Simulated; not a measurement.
# Pt3N3As3, HSE06: a self-consistent calculation at fixed positions

Program: an electronic-structure code (development build), plane waves with its own PAW datasets. The cell is a known structure type with other elements put in, then strained and with its atoms displaced. It was generated, and needn't be a real material.

## Input

Lengths are in Å, energies in eV and positions fractional. Keys for the starting density, mixing and convergence are left out.

```yaml
crystal:
  lattice:
    - [6.199816, -0.021135, 0.008499]
    - [-3.118212, 5.482156, -0.023098]
    - [0.00495, -0.012676, 3.691769]
  atoms:
    - { symbol: Pt, position: [0.295912, 0.040517, 0.005123] }
    - { symbol: Pt, position: [0.74611, 0.739436, 0.969599] }
    - { symbol: Pt, position: [0.966233, 0.244629, 0.033411] }
    - { symbol: "N", position: [0.582974, 0.995169, 0.502028] }
    - { symbol: "N", position: [0.435744, 0.438766, 0.501876] }
    - { symbol: "N", position: [0.028761, 0.56847, 0.482727] }
    - { symbol: As, position: [0.014369, 0.01205, 0.517896] }
    - { symbol: As, position: [0.348819, 0.671846, 0.043405] }
    - { symbol: As, position: [0.666113, 0.341739, 0.996586] }
kpoints:
  mp_grid: { grid: [2, 2, 3], shift: [0, 0, 0] }
magnetization:
  spin_polarized: false
scf:
  occupations: { method: fermi_dirac }
hamiltonian:
  pseudopotentials: { kind: paw }
  xc: hse06
basis:
  ecutwfc: 420
```

## Result

The hybrid ran on the mesh above. Its free energy and density were then corrected to a 4×4×5 mesh, by adding the change that a PBE run showed between the two meshes.

- Free energy: -53283.8733 eV per cell, -5920.4304 eV per atom (its zero depends on the PAW datasets)
- Valence electrons: 114
- k-points at the start of the run: 8
- Spin: not polarised

Electrons near each atom are the smooth valence density's integral over a sphere (radii in Å: Pt 1.40, N 1.02, As 1.40). The spheres may overlap, only waves up to 11 Å⁻¹ are summed, and the values aren't ionic charges.

| Atom | Electrons |
|---|---|
| Pt 1 | 17.36 |
| Pt 2 | 17.32 |
| Pt 3 | 17.28 |
| N 4 | 4.37 |
| N 5 | 4.37 |
| N 6 | 4.36 |
| As 7 | 14.45 |
| As 8 | 14.04 |
| As 9 | 14.74 |

Long-wave Fourier components of the smooth valence density, as its integral over the cell times exp(-iG·r), in electrons:

| h k l | d, Å | Re | Im |
|---|---|---|---|
| 0 1 0 | 5.471 | 10.3 | -3.97 |
| 1 -1 0 | 5.410 | 9.67 | 0.28 |
| 1 0 0 | 5.379 | 5.42 | 3.00 |
| 0 0 1 | 3.692 | 36.9 | -2.43 |
| 1 -2 0 | 3.153 | 17.3 | -17.2 |
| 1 1 0 | 3.135 | 12.6 | -19.1 |
| 2 -1 0 | 3.100 | 10.7 | 18.3 |
| 0 1 -1 | 3.070 | -5.20 | -4.25 |
| 1 -1 1 | 3.058 | -3.04 | 3.07 |
| 0 1 1 | 3.051 | -8.52 | -0.12 |
| 1 0 -1 | 3.045 | -6.51 | 4.56 |
| 1 0 1 | 3.042 | -15.0 | 4.50 |
| 1 -1 -1 | 3.041 | -12.0 | -7.09 |
| 0 2 0 | 2.736 | -3.67 | -7.55 |

This state isn't known to be the ground state.
